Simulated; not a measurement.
# Si2NdFe2, r2SCAN +U: a self-consistent calculation at fixed positions

Program: an electronic-structure code (development build), plane waves with its own PAW datasets. The cell is a known structure type with other elements put in, at an estimated volume. It was generated, and needn't be a real material.

## Input

Lengths are in Å, energies in eV and positions fractional. Keys for the starting density, mixing and convergence are left out.

```yaml
crystal:
  lattice:
    - [0.0, 4.06282602, 0.0]
    - [4.06282602, 0.0, 0.0]
    - [2.03141251, 2.03141251, -4.84301303]
  atoms:
    - { symbol: Si, position: [0.372, 0.372, 0.256] }
    - { symbol: Si, position: [0.628, 0.628, 0.744] }
    - { symbol: Nd, position: [0.0, 0.0, 0.0] }
    - { symbol: Fe, position: [0.25, 0.75, 0.5] }
    - { symbol: Fe, position: [0.75, 0.25, 0.5] }
kpoints:
  mp_grid: { grid: [5, 5, 4], shift: [0.5, 0.5, 0.0] }
magnetization:
  spin_polarized: false
scf:
  occupations: { method: fermi_dirac, width: 0.0884 }
hamiltonian:
  pseudopotentials: { kind: paw }
  xc: r2scan
  hubbard:
    projectors: all-electron-ortho-atomic
    sites: [{ species: Fe, l: d, u_eff: 3.08 }]
basis:
  ecutwfc: 500
```

## Result

- Free energy: -17588.3935 eV per cell, -3517.6787 eV per atom (its zero depends on the PAW datasets)
- Energy extrapolated to zero smearing: -17588.2508 eV per cell
- Valence electrons: 54
- k-points at the start of the run: 33
- Spin: not polarised

Electrons near each atom are the smooth valence density's integral over a sphere (radii in Å: Si 1.40, Nd 1.40, Fe 1.40). The spheres may overlap, only waves up to 11 Å⁻¹ are summed, and the values aren't ionic charges.

| Atom | Electrons |
|---|---|
| Si 1 | 3.73 |
| Si 2 | 3.73 |
| Nd 3 | 11.50 |
| Fe 4 | 16.01 |
| Fe 5 | 16.01 |

Eigenvalues of the Hubbard occupation matrices (for one spin):

- Fe 4 3d: 0.47 0.64 0.78 0.78 0.86
- Fe 5 3d: 0.47 0.64 0.78 0.78 0.86

Long-wave Fourier components of the smooth valence density, as its integral over the cell times exp(-iG·r), in electrons:

| h k l | d, Å | Re | Im |
|---|---|---|---|
| 0 0 1 | 4.843 | -18.1 | 0.00 |
| 0 1 1 | 3.747 | 5.83 | 0.00 |
| 1 0 1 | 3.747 | 5.83 | 0.00 |
| 0 1 0 | 3.747 | 5.83 | 0.00 |
| 1 0 0 | 3.747 | 5.83 | 0.00 |
| 1 1 1 | 2.873 | -14.5 | 0.00 |
| 1 -1 0 | 2.873 | -14.5 | 0.00 |
| 0 1 2 | 2.528 | 5.89 | 0.00 |
| 1 0 2 | 2.528 | 5.89 | 0.00 |
| 0 1 -1 | 2.528 | 5.89 | 0.00 |
| 1 0 -1 | 2.528 | 5.89 | 0.00 |
| 1 1 2 | 2.471 | 24.9 | 0.00 |
| 1 1 0 | 2.471 | 24.9 | 0.00 |
| 1 -1 1 | 2.471 | 24.9 | 0.00 |

This state isn't known to be the ground state.
